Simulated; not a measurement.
# Fe4F8, a composed functional: a self-consistent calculation at fixed positions

Program: an electronic-structure code (development build), plane waves with its own PAW datasets. The cell is a known structure type with other elements put in, at an estimated volume. It was generated, and needn't be a real material.

## Input

Lengths are in Å, energies in eV and positions fractional. Keys for the starting density, mixing and convergence are left out.

```yaml
crystal:
  lattice:
    - [4.565635, 0.0, 3.041556]
    - [0.0, 4.565635, 0.0]
    - [4.565635, 0.0, -3.041556]
  atoms:
    - { symbol: Fe, position: [0.0, 0.0, 0.0], spin: 4.0 }
    - { symbol: Fe, position: [0.5, 0.0, 0.5], spin: -4.0 }
    - { symbol: Fe, position: [0.0, 0.5, 0.5], spin: 4.0 }
    - { symbol: Fe, position: [0.5, 0.5, 0.0], spin: -4.0 }
    - { symbol: F, position: [0.15175, 0.3035, 0.15175] }
    - { symbol: F, position: [0.65175, 0.3035, 0.65175] }
    - { symbol: F, position: [0.34825, 0.8035, 0.84825] }
    - { symbol: F, position: [0.84825, 0.8035, 0.34825] }
    - { symbol: F, position: [0.34825, 0.6965, 0.34825] }
    - { symbol: F, position: [0.84825, 0.6965, 0.84825] }
    - { symbol: F, position: [0.15175, 0.1965, 0.65175] }
    - { symbol: F, position: [0.65175, 0.1965, 0.15175] }
kpoints:
  mp_grid: { grid: [4, 4, 4], shift: [0.5, 0.0, 0.5] }
magnetization:
  spin_polarized: true
scf:
  occupations: { method: fermi_dirac }
hamiltonian:
  pseudopotentials: { kind: paw }
  xc: { exchange: r2scan, correlation: pbesol }
basis:
  ecutwfc: 500
```

## Result

- Free energy: -24454.9965 eV per cell, -2037.9164 eV per atom (its zero depends on the PAW datasets)
- Energy extrapolated to zero smearing: -24454.9932 eV per cell
- Valence electrons: 120
- k-points at the start of the run: 24
- Spin: collinear
- Total spin moment of the cell: about 0.0 μB

Electrons near each atom are the smooth valence density's integral over a sphere (radii in Å: Fe 1.40, F 0.96). The spheres may overlap, only waves up to 11 Å⁻¹ are summed, and the values aren't ionic charges. The spin moments are the program's own, from other spheres that don't overlap.

| Atom | Electrons | Spin moment, μB |
|---|---|---|
| Fe 1 | 15.96 | 3.39 |
| Fe 2 | 15.96 | -3.39 |
| Fe 3 | 15.96 | 3.39 |
| Fe 4 | 15.96 | -3.39 |
| F 5 | 6.85 | 0.05 |
| F 6 | 6.85 | -0.05 |
| F 7 | 6.85 | -0.05 |
| F 8 | 6.85 | 0.05 |
| F 9 | 6.85 | -0.05 |
| F 10 | 6.85 | 0.05 |
| F 11 | 6.85 | 0.05 |
| F 12 | 6.85 | -0.05 |

Long-wave Fourier components of the smooth valence density, as its integral over the cell times exp(-iG·r), in electrons:

| h k l | d, Å | Re | Im |
|---|---|---|---|
| 1 1 1 | 3.228 | 51.9 | 0.00 |
| 1 -1 1 | 3.228 | 51.9 | 0.00 |
| 0 0 2 | 2.531 | 27.9 | 0.00 |
| 1 1 -1 | 2.531 | 27.9 | 0.00 |
| 1 -1 -1 | 2.531 | 27.9 | 0.00 |
| 2 0 0 | 2.531 | 27.9 | 0.00 |
| 0 2 0 | 2.283 | 9.64 | 0.00 |
| 2 0 2 | 2.283 | 9.64 | 0.00 |
| 0 1 2 | 2.214 | -31.5 | 0.00 |
| 0 1 -2 | 2.214 | 31.5 | 0.00 |
| 2 1 0 | 2.214 | -31.5 | 0.00 |
| 2 -1 0 | 2.214 | 31.5 | 0.00 |
| 1 2 1 | 2.042 | 19.8 | 0.00 |
| 1 -2 1 | 2.042 | -19.8 | 0.00 |

A later search on this cell and these settings reached a state 11 meV per atom lower, so the state above isn't the ground state.
